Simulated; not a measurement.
# Zn2GaCuSe4, PBE with spin-orbit coupling: a self-consistent calculation at fixed positions

Program: an electronic-structure code (development build), plane waves with its own PAW datasets. The cell is a known structure type with other elements put in, then strained and with its atoms displaced. It was generated, and needn't be a real material.

## Input

Lengths are in Å, energies in eV and positions fractional. Keys for the starting density, mixing and convergence are left out.

```yaml
crystal:
  lattice:
    - [0.020738, 5.623044, 0.000752]
    - [5.501132, 0.020738, -0.053606]
    - [2.813852, 2.821148, -5.578865]
  atoms:
    - { symbol: Zn, position: [0.69239, 0.246177, 0.494823] }
    - { symbol: Zn, position: [0.214942, 0.732719, 0.53594] }
    - { symbol: Ga, position: [0.97388, 0.004533, 0.03711] }
    - { symbol: Cu, position: [0.438006, 0.510085, 0.994144] }
    - { symbol: Se, position: [0.624372, 0.564226, 0.309077] }
    - { symbol: Se, position: [0.394705, 0.863738, 0.762085] }
    - { symbol: Se, position: [0.149799, 0.1091, 0.264097] }
    - { symbol: Se, position: [0.859027, 0.331861, 0.724158] }
kpoints:
  mp_grid: { grid: [4, 4, 3], shift: [0.0, 0.0, 0.5] }
magnetization:
  noncollinear: true
  spin_orbit: true
scf:
  occupations: { method: fermi_dirac }
hamiltonian:
  pseudopotentials: { kind: paw_fr }
  xc: pbe
basis:
  ecutwfc: 420
```

## Result

- Free energy: -38923.7166 eV per cell, -4865.4646 eV per atom (its zero depends on the PAW datasets)
- Energy extrapolated to zero smearing: -38923.7163 eV per cell
- Valence electrons: 120
- k-points at the start of the run: 26
- Spin: spinor wavefunctions, with every site's spin moment under 0.01 μB

Electrons near each atom are the smooth valence density's integral over a sphere (radii in Å: Zn 1.40, Ga 1.40, Cu 1.40, Se 1.40). The spheres may overlap, only waves up to 11 Å⁻¹ are summed, and the values aren't ionic charges.

| Atom | Electrons |
|---|---|
| Zn 1 | 12.60 |
| Zn 2 | 11.35 |
| Ga 3 | 11.95 |
| Cu 4 | 18.92 |
| Se 5 | 15.73 |
| Se 6 | 15.55 |
| Se 7 | 15.24 |
| Se 8 | 15.12 |

Long-wave Fourier components of the smooth valence density, as its integral over the cell times exp(-iG·r), in electrons:

| h k l | d, Å | Re | Im |
|---|---|---|---|
| 0 0 1 | 5.552 | 0.03 | 0.85 |
| 1 0 0 | 5.017 | -10.1 | -4.32 |
| 1 0 1 | 5.016 | -4.07 | -13.1 |
| 0 1 1 | 4.967 | -4.91 | 2.70 |
| 0 1 0 | 4.891 | -6.67 | -4.11 |
| 1 1 1 | 3.947 | 5.32 | 6.32 |
| 1 -1 0 | 3.917 | 5.21 | 1.51 |
| 1 1 2 | 3.237 | 40.8 | 47.4 |
| 1 -1 -1 | 3.222 | 45.8 | 60.1 |
| 1 1 0 | 3.196 | 46.9 | -31.7 |
| 1 -1 1 | 3.180 | 24.4 | -32.3 |
| 0 1 2 | 3.098 | -12.1 | -2.98 |
| 1 0 -1 | 3.092 | -2.56 | -4.91 |
| 1 0 2 | 3.091 | -8.62 | -16.0 |

This state isn't known to be the ground state.
